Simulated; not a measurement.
# F8Se2Cd2, r2SCAN with spin-orbit coupling: a self-consistent calculation at fixed positions

Program: an electronic-structure code (development build), plane waves with its own PAW datasets. The cell is a known structure type with other elements put in, then strained and with its atoms displaced. It was generated, and needn't be a real material.

## Input

Lengths are in Å, energies in eV and positions fractional. Keys for the starting density, mixing and convergence are left out.

```yaml
crystal:
  lattice:
    - [4.921087, -0.046273, 0.034998]
    - [-0.046479, 5.055298, -0.040968]
    - [0.048851, -0.05693, 6.92199]
  atoms:
    - { symbol: F, position: [0.346268, 0.687224, 0.997071] }
    - { symbol: F, position: [0.643503, 0.168142, 0.524847] }
    - { symbol: Se, position: [0.682101, 0.71821, 0.993497] }
    - { symbol: Se, position: [0.349026, 0.192848, 0.501053] }
    - { symbol: F, position: [0.726295, 0.053378, 0.998772] }
    - { symbol: F, position: [0.316231, 0.53306, 0.517247] }
    - { symbol: Cd, position: [0.14648, 0.251021, 0.002589] }
    - { symbol: Cd, position: [0.856696, 0.750905, 0.508844] }
    - { symbol: F, position: [0.810226, 0.603515, 0.157691] }
    - { symbol: F, position: [0.790218, 0.623549, 0.822905] }
    - { symbol: F, position: [0.230905, 0.071773, 0.668285] }
    - { symbol: F, position: [0.178351, 0.113938, 0.345682] }
kpoints:
  mp_grid: { grid: [4, 4, 3], shift: [0.5, 0.5, 0.0] }
magnetization:
  noncollinear: true
  spin_orbit: true
scf:
  occupations: { method: fermi_dirac }
hamiltonian:
  pseudopotentials: { kind: paw_fr }
  xc: r2scan
basis:
  ecutwfc: 500
```

## Result

- Free energy: -33911.2752 eV per cell, -2825.9396 eV per atom (its zero depends on the PAW datasets)
- Energy extrapolated to zero smearing: -33911.2543 eV per cell
- Valence electrons: 128
- k-points at the start of the run: 24
- Spin: spinor wavefunctions, with every site's spin moment under 0.01 μB

Electrons near each atom are the smooth valence density's integral over a sphere (radii in Å: F 0.96, Se 1.40, Cd 1.40). The spheres may overlap, only waves up to 11 Å⁻¹ are summed, and the values aren't ionic charges.

| Atom | Electrons |
|---|---|
| F 1 | 6.90 |
| F 2 | 7.15 |
| Se 3 | 21.53 |
| Se 4 | 22.31 |
| F 5 | 6.86 |
| F 6 | 6.82 |
| Cd 7 | 18.86 |
| Cd 8 | 18.89 |
| F 9 | 7.18 |
| F 10 | 7.40 |
| F 11 | 7.21 |
| F 12 | 7.25 |

Long-wave Fourier components of the smooth valence density, as its integral over the cell times exp(-iG·r), in electrons:

| h k l | d, Å | Re | Im |
|---|---|---|---|
| 0 0 1 | 6.921 | -0.28 | 3.94 |
| 0 1 0 | 5.054 | 3.37 | 1.52 |
| 1 0 0 | 4.920 | 3.90 | 1.21 |
| 0 1 -1 | 4.113 | -7.54 | 5.82 |
| 0 1 1 | 4.051 | -12.8 | 7.53 |
| 1 0 1 | 4.037 | 2.48 | 6.76 |
| 1 0 -1 | 3.984 | 4.74 | 12.2 |
| 1 -1 0 | 3.558 | 43.8 | -9.79 |
| 1 1 0 | 3.493 | -44.8 | -5.56 |
| 0 0 2 | 3.460 | 64.4 | -4.18 |
| 1 -1 1 | 3.193 | 2.97 | 32.2 |
| 1 -1 -1 | 3.137 | -0.99 | 32.5 |
| 1 1 -1 | 3.120 | 0.95 | -28.1 |
| 1 1 1 | 3.117 | -1.74 | -29.3 |

This state isn't known to be the ground state.
